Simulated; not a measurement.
# Sn2As4Zn2, r2SCAN with spin-orbit coupling: a self-consistent calculation at fixed positions

Program: an electronic-structure code (development build), plane waves with its own PAW datasets. The cell is strained, with displaced atoms. It was generated, and needn't be a real material.

## Input

Lengths are in Å, energies in eV and positions fractional. Keys for the starting density, mixing and convergence are left out.

```yaml
crystal:
  lattice:
    - [0.050498, 5.862455, 0.068408]
    - [5.864197, 0.050498, -0.107491]
    - [3.064838, 2.888069, -6.193575]
  atoms:
    - { symbol: Sn, position: [0.506021, 0.477134, 0.987651] }
    - { symbol: Sn, position: [0.231384, 0.736719, 0.504787] }
    - { symbol: As, position: [0.397366, 0.370316, 0.756271] }
    - { symbol: As, position: [0.625088, 0.147283, 0.246691] }
    - { symbol: As, position: [0.87958, 0.892261, 0.748009] }
    - { symbol: As, position: [0.083375, 0.587337, 0.252653] }
    - { symbol: Zn, position: [0.025351, 0.997892, 0.984095] }
    - { symbol: Zn, position: [0.730812, 0.249279, 0.500934] }
kpoints:
  mp_grid: { grid: [4, 4, 3], shift: [0.0, 0.5, 0.5] }
magnetization:
  noncollinear: true
  spin_orbit: true
scf:
  occupations: { method: cold, width: 0.1338 }
hamiltonian:
  pseudopotentials: { kind: paw_fr }
  xc: r2scan
basis:
  ecutwfc: 500
```

## Result

- Free energy: -38150.9186 eV per cell, -4768.8648 eV per atom (its zero depends on the PAW datasets)
- Energy extrapolated to zero smearing: -38150.9186 eV per cell
- Valence electrons: 112
- k-points at the start of the run: 24
- Spin: spinor wavefunctions, with every site's spin moment under 0.01 μB

Electrons near each atom are the smooth valence density's integral over a sphere (radii in Å: Sn 1.40, As 1.40, Zn 1.40). The spheres may overlap, only waves up to 11 Å⁻¹ are summed, and the values aren't ionic charges.

| Atom | Electrons |
|---|---|
| Sn 1 | 12.43 |
| Sn 2 | 12.17 |
| As 3 | 14.30 |
| As 4 | 14.16 |
| As 5 | 14.11 |
| As 6 | 14.05 |
| Zn 7 | 11.15 |
| Zn 8 | 11.34 |

Long-wave Fourier components of the smooth valence density, as the integral over the cell of the density times exp(-iG·r), in electrons:

| h k l | d, Å | Re | Im |
|---|---|---|---|
| 0 0 1 | 6.170 | 0.33 | 2.36 |
| 0 1 1 | 5.370 | -2.48 | 1.54 |
| 1 0 0 | 5.342 | 0.20 | 1.72 |
| 1 0 1 | 5.247 | 0.04 | -3.31 |
| 0 1 0 | 5.222 | -3.63 | -5.57 |
| 1 1 1 | 4.182 | -1.18 | 5.93 |
| 1 -1 0 | 4.108 | -0.28 | -7.96 |
| 1 -1 -1 | 3.487 | 36.7 | -47.0 |
| 1 1 2 | 3.476 | 36.4 | -37.6 |
| 1 1 0 | 3.447 | 34.8 | 44.9 |
| 0 1 2 | 3.425 | 1.91 | 1.91 |
| 1 0 -1 | 3.404 | -2.47 | 1.03 |
| 1 -1 1 | 3.356 | 34.9 | 42.3 |
| 1 0 2 | 3.331 | 0.01 | -3.99 |

This state isn't known to be the ground state.
